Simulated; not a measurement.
# S7ClBa4Cd4, a composed functional: a self-consistent calculation at fixed positions

Program: an electronic-structure code (development build), plane waves with its own PAW datasets. The cell is a crystal's, with a point defect. It was generated, and needn't be a real material.

## Input

Lengths are in Å, energies in eV and positions fractional. Keys for the starting density, mixing and convergence are left out.

```yaml
crystal:
  lattice:
    - [7.067644, 0.072307, -0.058281]
    - [0.041399, 4.114189, 0.195959]
    - [-0.111458, 0.654554, 14.161927]
  atoms:
    - { symbol: S, position: [0.37952, 0.223293, 0.254793] }
    - { symbol: Cl, position: [0.114697, 0.800422, 0.762195] }
    - { symbol: S, position: [0.856094, 0.264316, 0.247788] }
    - { symbol: S, position: [0.545234, 0.790818, 0.744185] }
    - { symbol: Ba, position: [0.116914, 0.716178, 0.368322] }
    - { symbol: Ba, position: [0.349722, 0.240428, 0.866763] }
    - { symbol: Ba, position: [0.639087, 0.77399, 0.156306] }
    - { symbol: Ba, position: [0.860893, 0.257986, 0.641685] }
    - { symbol: S, position: [0.239373, 0.67, 0.050564] }
    - { symbol: S, position: [0.200151, 0.319064, 0.543516] }
    - { symbol: S, position: [0.71753, 0.774539, 0.462131] }
    - { symbol: S, position: [0.758413, 0.188133, 0.959804] }
    - { symbol: Cd, position: [0.108551, 0.241876, 0.097151] }
    - { symbol: Cd, position: [0.344547, 0.775125, 0.593791] }
    - { symbol: Cd, position: [0.588856, 0.292593, 0.396771] }
    - { symbol: Cd, position: [0.847743, 0.845025, 0.865456] }
kpoints:
  mp_grid: { grid: [3, 5, 2], shift: [0.5, 0.5, 0.0] }
magnetization:
  spin_polarized: false
scf:
  occupations: { method: fermi_dirac, width: 0.0388 }
  lower_state_search: "off"
hamiltonian:
  pseudopotentials: { kind: paw }
  xc: { exchange: r2scan, correlation: pbe }
total_charge: 2
basis:
  ecutwfc: 500
```

## Result

- Free energy: -64390.9949 eV per cell, -4024.4372 eV per atom (its zero depends on the PAW datasets)
- Energy extrapolated to zero smearing: -64390.9712 eV per cell
- Valence electrons: 167
- k-points at the start of the run: 16
- Spin: not polarised

Electrons near each atom are the smooth valence density's integral over a sphere (radii in Å: S 1.32, Cl 1.28, Ba 1.40, Cd 1.40). The spheres may overlap, only waves up to 11 Å⁻¹ are summed, and the values aren't ionic charges.

| Atom | Electrons |
|---|---|
| S 1 | 5.27 |
| Cl 2 | 6.35 |
| S 3 | 5.33 |
| S 4 | 5.37 |
| Ba 5 | 7.34 |
| Ba 6 | 7.34 |
| Ba 7 | 7.39 |
| Ba 8 | 7.35 |
| S 9 | 5.59 |
| S 10 | 5.53 |
| S 11 | 5.38 |
| S 12 | 5.49 |
| Cd 13 | 18.90 |
| Cd 14 | 18.76 |
| Cd 15 | 18.74 |
| Cd 16 | 18.91 |

Long-wave Fourier components of the smooth valence density, as its integral over the cell times exp(-iG·r), in electrons:

| h k l | d, Å | Re | Im |
|---|---|---|---|
| 0 0 1 | 14.113 | -3.44 | 2.75 |
| 1 0 0 | 7.066 | 0.25 | -3.46 |
| 0 0 2 | 7.057 | 5.98 | 2.23 |
| 1 0 -1 | 6.363 | 26.8 | -0.48 |
| 1 0 1 | 6.274 | 27.5 | 8.30 |
| 1 0 -2 | 5.037 | 33.4 | -0.45 |
| 1 0 2 | 4.950 | -36.6 | -15.3 |
| 0 0 3 | 4.704 | -10.3 | -5.28 |
| 0 1 0 | 4.100 | 9.05 | -1.68 |
| 0 1 1 | 4.040 | -22.5 | 6.71 |
| 1 0 -3 | 3.948 | -6.83 | -2.98 |
| 1 0 3 | 3.885 | -6.96 | -10.0 |
| 0 1 -1 | 3.842 | 42.0 | -18.5 |
| 0 1 2 | 3.699 | -3.82 | -2.69 |

This state isn't known to be the ground state.
